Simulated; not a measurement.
# ZrS2, a composed functional: a self-consistent calculation at fixed positions

Program: an electronic-structure code (development build), plane waves with its own PAW datasets. The cell is a known structure type with other elements put in, then strained and with its atoms displaced. It was generated, and needn't be a real material.

## Input

Lengths are in Å, energies in eV and positions fractional. Keys for the starting density, mixing and convergence are left out.

```yaml
crystal:
  lattice:
    - [1.76416, 3.023768, 0.030328]
    - [-1.685374, 2.978281, 0.023648]
    - [0.010764, 0.050221, 5.446714]
  atoms:
    - { symbol: Zr, position: [0.998248, 0.000577, 0.98737] }
    - { symbol: S, position: [0.365005, 0.303698, 0.257256] }
    - { symbol: S, position: [0.697586, 0.716267, 0.765323] }
kpoints:
  mp_grid: { grid: [6, 6, 4], shift: [0.5, 0.5, 0.0] }
magnetization:
  spin_polarized: false
scf:
  occupations: { method: fermi_dirac, width: 0.1193 }
  lower_state_search: "off"
hamiltonian:
  pseudopotentials: { kind: paw }
  xc: { exchange: { rpw86: 0.75, slater: 0.25 }, correlation: pbe }
basis:
  ecutwfc: 420
```

## Result

- Free energy: -5979.5258 eV per cell, -1993.1753 eV per atom (its zero depends on the PAW datasets)
- Energy extrapolated to zero smearing: -5979.5237 eV per cell
- Valence electrons: 24
- k-points at the start of the run: 72
- Spin: not polarised

Electrons near each atom are the smooth valence density's integral over a sphere (radii in Å: Zr 1.40, S 1.32). The spheres may overlap, only waves up to 11 Å⁻¹ are summed, and the values aren't ionic charges.

| Atom | Electrons |
|---|---|
| Zr 1 | 10.63 |
| S 2 | 5.51 |
| S 3 | 5.79 |

Long-wave Fourier components of the smooth valence density, as its integral over the cell times exp(-iG·r), in electrons:

| h k l | d, Å | Re | Im |
|---|---|---|---|
| 0 0 1 | 5.446 | 9.54 | 0.67 |
| 1 0 0 | 3.024 | 3.30 | 0.64 |
| 1 1 0 | 3.000 | 2.31 | 1.04 |
| 0 1 0 | 2.957 | 4.40 | 0.08 |
| 0 0 2 | 2.723 | 0.86 | 1.49 |
| 1 0 1 | 2.658 | 1.43 | 1.49 |
| 1 1 1 | 2.648 | 7.65 | -0.52 |
| 1 0 -1 | 2.630 | 8.47 | -0.76 |
| 1 1 -1 | 2.608 | 1.94 | 0.26 |
| 0 1 1 | 2.605 | 1.04 | 0.91 |
| 0 1 -1 | 2.592 | 8.76 | -0.36 |
| 1 0 2 | 2.036 | 3.85 | 0.31 |
| 1 1 2 | 2.035 | 4.61 | -0.08 |
| 1 0 -2 | 2.011 | 4.36 | -0.66 |

This state isn't known to be the ground state.
